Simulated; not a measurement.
# I2N2U2, a composed functional: a self-consistent calculation at fixed positions

Program: an electronic-structure code (development build), plane waves with its own PAW datasets. The cell matches entry 1537498 of the Crystallography Open Database, at 1.049 times its volume per atom.

## Input

Lengths are in Å, energies in eV and positions fractional. Keys for the starting density, mixing and convergence are left out.

```yaml
crystal:
  lattice:
    - [4.053981, 0.0, 0.0]
    - [0.0, 4.053981, 0.0]
    - [0.0, 0.0, 9.353621]
  atoms:
    - { symbol: I, position: [0.0, 0.5, 0.669], spin: 0.0 }
    - { symbol: I, position: [0.5, 0.0, 0.331], spin: 0.0 }
    - { symbol: "N", position: [0.0, 0.0, 0.0], spin: 0.0 }
    - { symbol: "N", position: [0.5, 0.5, 0.0], spin: 0.0 }
    - { symbol: U, position: [0.0, 0.5, 0.121], spin: 2.0 }
    - { symbol: U, position: [0.5, 0.0, 0.879], spin: 2.0 }
kpoints:
  mp_grid: { grid: [5, 5, 2], shift: [0, 0, 0] }
magnetization:
  spin_polarized: true
scf:
  occupations: { method: fermi_dirac }
hamiltonian:
  pseudopotentials: { kind: paw }
  xc:
    exchange: pbe
    correlation: pbe
    exx: { coeff: 0.258, omega: 0.322 }
basis:
  ecutwfc: 420
```

## Result

- Free energy: -43992.5929 eV per cell, -7332.0988 eV per atom (its zero depends on the PAW datasets)
- Energy extrapolated to zero smearing: -43992.5927 eV per cell
- Valence electrons: 72
- k-points at the start of the run: 12
- Spin: collinear
- Total spin moment of the cell: about 4.0 μB

Electrons near each atom are the smooth valence density's integral over a sphere (radii in Å: I 1.40, N 1.02, U 1.40). The spheres may overlap, only waves up to 11 Å⁻¹ are summed, and the values aren't ionic charges. The spin moments are the program's own, from other spheres that don't overlap.

| Atom | Electrons | Spin moment, μB |
|---|---|---|
| I 1 | 15.13 | -0.02 |
| I 2 | 15.13 | -0.02 |
| N 3 | 5.01 | -0.08 |
| N 4 | 5.01 | -0.08 |
| U 5 | 10.91 | 1.73 |
| U 6 | 10.91 | 1.73 |

Long-wave Fourier components of the smooth valence density, as the integral over the cell of the density times exp(-iG·r), in electrons:

| h k l | d, Å | Re | Im |
|---|---|---|---|
| 0 0 1 | 9.354 | 12.2 | 0.00 |
| 0 0 2 | 4.677 | -4.19 | 0.00 |
| 0 1 1 | 3.720 | 0.00 | -10.8 |
| 0 1 -1 | 3.720 | 0.00 | 10.8 |
| 1 0 1 | 3.720 | 0.00 | 10.8 |
| 1 0 -1 | 3.720 | 0.00 | -10.8 |
| 0 0 3 | 3.118 | 20.6 | 0.00 |
| 0 1 2 | 3.063 | 0.00 | 28.8 |
| 0 1 -2 | 3.063 | 0.00 | -28.8 |
| 1 0 2 | 3.063 | 0.00 | -28.8 |
| 1 0 -2 | 3.063 | 0.00 | 28.8 |
| 1 1 0 | 2.867 | -22.7 | 0.00 |
| 1 -1 0 | 2.867 | -22.7 | 0.00 |
| 1 1 1 | 2.741 | 8.77 | 0.00 |

This state isn't known to be the ground state. An open f shell has many self-consistent states, and a run often ends in a higher one.
